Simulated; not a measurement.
# EuBi, a composed functional: a self-consistent calculation at fixed positions

Program: an electronic-structure code (development build), plane waves with its own PAW datasets. The cell is a known structure type with other elements put in, then strained and with its atoms displaced. It was generated, and needn't be a real material.

## Input

Lengths are in Å, energies in eV and positions fractional. Keys for the starting density, mixing and convergence are left out.

```yaml
crystal:
  lattice:
    - [-0.000145, 3.357627, 3.357992]
    - [3.356157, 0.00093, 3.356917]
    - [3.355219, 3.355615, 0.001867]
  atoms:
    - { symbol: Eu, position: [0.949845, 0.95722, 0.135683] }
    - { symbol: Bi, position: [0.49717, 0.580692, 0.436433] }
kpoints:
  mp_grid: { grid: [5, 5, 5], shift: [0.0, 0.0, 0.0] }
magnetization:
  spin_polarized: false
scf:
  occupations: { method: fermi_dirac }
  lower_state_search: "off"
hamiltonian:
  pseudopotentials: { kind: paw }
  xc:
    exchange: { pbe: { weight: 1.0, kappa: 1.1, mu: 0.1945 } }
    correlation: pbe
basis:
  ecutwfc: 420
```

## Result

- Free energy: -21095.9268 eV per cell, -10547.9634 eV per atom (its zero depends on the PAW datasets)
- Energy extrapolated to zero smearing: -21095.4904 eV per cell
- Valence electrons: 32
- k-points at the start of the run: 63
- Spin: not polarised

Electrons near each atom are the smooth valence density's integral over a sphere (radii in Å: Eu 1.40, Bi 1.40). The spheres may overlap, only waves up to 11 Å⁻¹ are summed, and the values aren't ionic charges.

| Atom | Electrons |
|---|---|
| Eu 1 | 14.75 |
| Bi 2 | 13.04 |

Long-wave Fourier components of the smooth valence density, as its integral over the cell times exp(-iG·r), in electrons:

| h k l | d, Å | Re | Im |
|---|---|---|---|
| 1 0 0 | 3.877 | 1.00 | 3.43 |
| 1 1 1 | 3.876 | 1.20 | -2.18 |
| 0 1 0 | 3.875 | 2.41 | 8.00 |
| 0 0 1 | 3.873 | -1.65 | -12.7 |
| 1 1 0 | 3.357 | 16.6 | 1.61 |
| 1 0 1 | 3.356 | 17.1 | -1.77 |
| 0 1 1 | 3.356 | 17.6 | -6.75 |
| 2 1 1 | 2.374 | 13.2 | -0.06 |
| 1 2 1 | 2.373 | 12.3 | -3.23 |
| 1 -1 0 | 2.373 | 12.5 | 3.24 |
| 1 0 -1 | 2.373 | 8.33 | 4.83 |
| 1 1 2 | 2.373 | 8.80 | -5.08 |
| 0 1 -1 | 2.372 | 6.85 | 2.28 |
| 2 2 1 | 2.025 | 2.16 | 4.18 |

This state isn't known to be the ground state.
